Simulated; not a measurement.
# CH3, r2SCAN: a self-consistent calculation at fixed positions

Program: an electronic-structure code (development build), plane waves with its own PAW datasets. The system is an isolated atom, molecule or cluster in a periodic box.

## Input

Lengths are in Å, energies in eV and positions fractional. Keys for the starting density, mixing and convergence are left out.

```yaml
crystal:
  lattice:
    - [9.63127, 0.0, 0.0]
    - [0.0, 9.366316, 0.0]
    - [0.0, 0.0, 8.686971]
  atoms:
    - { symbol: C, position: [0.481813358, 0.504311579, 0.532458691], spin: 1.0 }
    - { symbol: H, position: [0.45589777, 0.408638971, 0.467541309] }
    - { symbol: H, position: [0.41246743, 0.591361029, 0.490334095] }
    - { symbol: H, position: [0.58753257, 0.534935229, 0.504764415] }
kpoints:
  mp_grid: { grid: [1, 1, 1], shift: [0.0, 0.0, 0.0] }
magnetization:
  spin_polarized: true
scf:
  occupations: { method: fermi_dirac }
hamiltonian:
  pseudopotentials: { kind: paw }
  xc: r2scan
basis:
  ecutwfc: 500
```

## Result

- Free energy: -297.9996 eV per cell, -74.4999 eV per atom (its zero depends on the PAW datasets)
- Energy extrapolated to zero smearing: -297.9996 eV per cell
- Valence electrons: 7
- k-points at the start of the run: 1
- Spin: collinear
- Total spin moment of the cell: about 1.0 μB

Electrons near each atom are the smooth valence density's integral over a sphere (radii in Å: C 1.06, H 0.66). The spheres may overlap, only waves up to 11 Å⁻¹ are summed, and the values aren't ionic charges. The spin moments are the program's own, from other spheres that don't overlap.

| Atom | Electrons | Spin moment, μB |
|---|---|---|
| C 1 | 4.16 | 0.18 |
| H 2 | 0.88 | 0.00 |
| H 3 | 0.84 | 0.00 |
| H 4 | 0.88 | 0.00 |

Long-wave Fourier components of the smooth valence density, as its integral over the cell times exp(-iG·r), in electrons:

| h k l | d, Å | Re | Im |
|---|---|---|---|
| 1 0 0 | 9.631 | -6.33 | -0.70 |
| 0 1 0 | 9.366 | -6.33 | 0.30 |
| 0 0 1 | 8.687 | -6.46 | 0.61 |
| 1 1 0 | 6.715 | 5.77 | 0.36 |
| 1 -1 0 | 6.715 | 5.70 | 0.78 |
| 1 0 1 | 6.451 | 5.85 | 0.07 |
| 1 0 -1 | 6.451 | 5.84 | 1.21 |
| 0 1 1 | 6.369 | 5.75 | -0.88 |
| 0 1 -1 | 6.369 | 5.93 | 0.31 |
| 1 1 1 | 5.313 | -5.25 | 0.25 |
| 1 1 -1 | 5.313 | -5.40 | -0.88 |
| 1 -1 1 | 5.313 | -5.36 | -0.18 |
| 1 -1 -1 | 5.313 | -5.17 | -1.27 |
| 2 0 0 | 4.816 | 4.67 | 1.16 |

This state isn't known to be the ground state.
